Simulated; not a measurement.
# Br2O6MnW, PBE: a self-consistent calculation at fixed positions

Program: an electronic-structure code (development build), plane waves with its own PAW datasets. The cell is a known structure type with other elements put in, at an estimated volume. It was generated, and needn't be a real material.

## Input

Lengths are in Å, energies in eV and positions fractional. Keys for the starting density, mixing and convergence are left out.

```yaml
crystal:
  lattice:
    - [0.0, 3.927496, 3.927496]
    - [3.927496, 0.0, 3.927496]
    - [3.927496, 3.927496, 0.0]
  atoms:
    - { symbol: Br, position: [0.25, 0.25, 0.25] }
    - { symbol: Br, position: [0.75, 0.75, 0.75] }
    - { symbol: O, position: [0.75, 0.25, 0.25] }
    - { symbol: O, position: [0.25, 0.75, 0.25] }
    - { symbol: O, position: [0.25, 0.75, 0.75] }
    - { symbol: O, position: [0.75, 0.25, 0.75] }
    - { symbol: O, position: [0.25, 0.25, 0.75] }
    - { symbol: O, position: [0.75, 0.75, 0.25] }
    - { symbol: Mn, position: [0.0, 0.0, 0.0] }
    - { symbol: W, position: [0.5, 0.5, 0.5] }
kpoints:
  mp_grid: { grid: [4, 4, 4], shift: [0.0, 0.0, 0.0] }
magnetization:
  spin_polarized: false
scf:
  occupations: { method: fermi_dirac }
  lower_state_search: "off"
hamiltonian:
  pseudopotentials: { kind: paw }
  xc: pbe
total_charge: -2
basis:
  ecutwfc: 420
```

## Result

- Free energy: -23227.9729 eV per cell, -2322.7973 eV per atom (its zero depends on the PAW datasets)
- Energy extrapolated to zero smearing: -23227.8252 eV per cell
- Valence electrons: 81
- k-points at the start of the run: 8
- Spin: not polarised

Electrons near each atom are the smooth valence density's integral over a sphere (radii in Å: Br 1.40, O 0.95, Mn 1.40, W 1.40). The spheres may overlap, only waves up to 11 Å⁻¹ are summed, and the values aren't ionic charges.

| Atom | Electrons |
|---|---|
| Br 1 | 6.12 |
| Br 2 | 6.12 |
| O 3 | 5.68 |
| O 4 | 5.68 |
| O 5 | 5.68 |
| O 6 | 5.68 |
| O 7 | 5.68 |
| O 8 | 5.68 |
| Mn 9 | 15.37 |
| W 10 | 13.26 |

Long-wave Fourier components of the smooth valence density, as its integral over the cell times exp(-iG·r), in electrons:

| h k l | d, Å | Re | Im |
|---|---|---|---|
| 0 1 0 | 4.535 | 2.35 | 0.00 |
| 1 0 0 | 4.535 | 2.35 | 0.00 |
| 0 0 1 | 4.535 | 2.35 | 0.00 |
| 1 1 1 | 4.535 | 2.35 | 0.00 |
| 1 1 0 | 3.928 | 22.5 | 0.00 |
| 0 1 1 | 3.928 | 22.5 | 0.00 |
| 1 0 1 | 3.928 | 22.5 | 0.00 |
| 0 1 -1 | 2.777 | 12.8 | 0.00 |
| 1 0 -1 | 2.777 | 12.8 | 0.00 |
| 1 2 1 | 2.777 | 12.8 | 0.00 |
| 1 -1 0 | 2.777 | 12.8 | 0.00 |
| 2 1 1 | 2.777 | 12.8 | 0.00 |
| 1 1 2 | 2.777 | 12.8 | 0.00 |
| 1 2 0 | 2.368 | 3.45 | 0.00 |

This state isn't known to be the ground state.
